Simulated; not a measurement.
# SnS4Cu2Cd, PBE: a self-consistent calculation at fixed positions

Program: an electronic-structure code (development build), plane waves with its own PAW datasets. The cell is a known structure type with other elements put in, at an estimated volume. It was generated, and needn't be a real material.

## Input

Lengths are in Å, energies in eV and positions fractional. Keys for the starting density, mixing and convergence are left out.

```yaml
crystal:
  lattice:
    - [0.0, 5.531986, 0.0]
    - [5.531986, 0.0, 0.0]
    - [2.765993, 2.765993, -5.513216]
  atoms:
    - { symbol: Sn, position: [0.5, 0.5, 0.0] }
    - { symbol: S, position: [0.6301, 0.6301, 0.2572] }
    - { symbol: S, position: [0.3699, 0.8873, 0.7428] }
    - { symbol: S, position: [0.1127, 0.1127, 0.2572] }
    - { symbol: S, position: [0.8873, 0.3699, 0.7428] }
    - { symbol: Cu, position: [0.75, 0.25, 0.5] }
    - { symbol: Cu, position: [0.25, 0.75, 0.5] }
    - { symbol: Cd, position: [0.0, 0.0, 0.0] }
kpoints:
  mp_grid: { grid: [4, 4, 3], shift: [0.5, 0.5, 0.5] }
magnetization:
  spin_polarized: true
  magnetic_field: 2.11
scf:
  occupations: { method: fermi_dirac, width: 0.0172 }
hamiltonian:
  pseudopotentials: { kind: paw }
  xc: pbe
basis:
  ecutwfc: 420
```

## Result

- Free energy: -31139.8869 eV per cell, -3892.4859 eV per atom (its zero depends on the PAW datasets)
- Energy extrapolated to zero smearing: -31139.8869 eV per cell
- Valence electrons: 96
- k-points at the start of the run: 16
- Spin: collinear, with every site's spin moment under 0.01 μB

Electrons near each atom are the smooth valence density's integral over a sphere (radii in Å: Sn 1.40, S 1.32, Cu 1.40, Cd 1.40). The spheres may overlap, only waves up to 11 Å⁻¹ are summed, and the values aren't ionic charges.

| Atom | Electrons |
|---|---|
| Sn 1 | 12.27 |
| S 2 | 5.45 |
| S 3 | 5.45 |
| S 4 | 5.45 |
| S 5 | 5.45 |
| Cu 6 | 18.56 |
| Cu 7 | 18.56 |
| Cd 8 | 19.11 |

Long-wave Fourier components of the smooth valence density, as its integral over the cell times exp(-iG·r), in electrons:

| h k l | d, Å | Re | Im |
|---|---|---|---|
| 0 0 1 | 5.513 | -6.72 | 0.00 |
| 0 1 0 | 4.945 | 6.63 | 0.00 |
| 0 1 1 | 4.945 | 6.63 | 0.00 |
| 1 0 0 | 4.945 | 6.63 | 0.00 |
| 1 0 1 | 4.945 | 6.63 | 0.00 |
| 1 1 1 | 3.912 | -6.95 | 0.00 |
| 1 -1 0 | 3.912 | -6.94 | 0.00 |
| 1 1 0 | 3.190 | 52.4 | -11.6 |
| 1 1 2 | 3.190 | 52.4 | 11.6 |
| 1 -1 1 | 3.190 | 52.4 | -11.6 |
| 1 -1 -1 | 3.190 | 52.4 | 11.6 |
| 0 1 2 | 3.061 | 5.03 | 0.00 |
| 0 1 -1 | 3.061 | 5.03 | 0.00 |
| 1 0 2 | 3.061 | 5.03 | 0.00 |

This state isn't known to be the ground state.
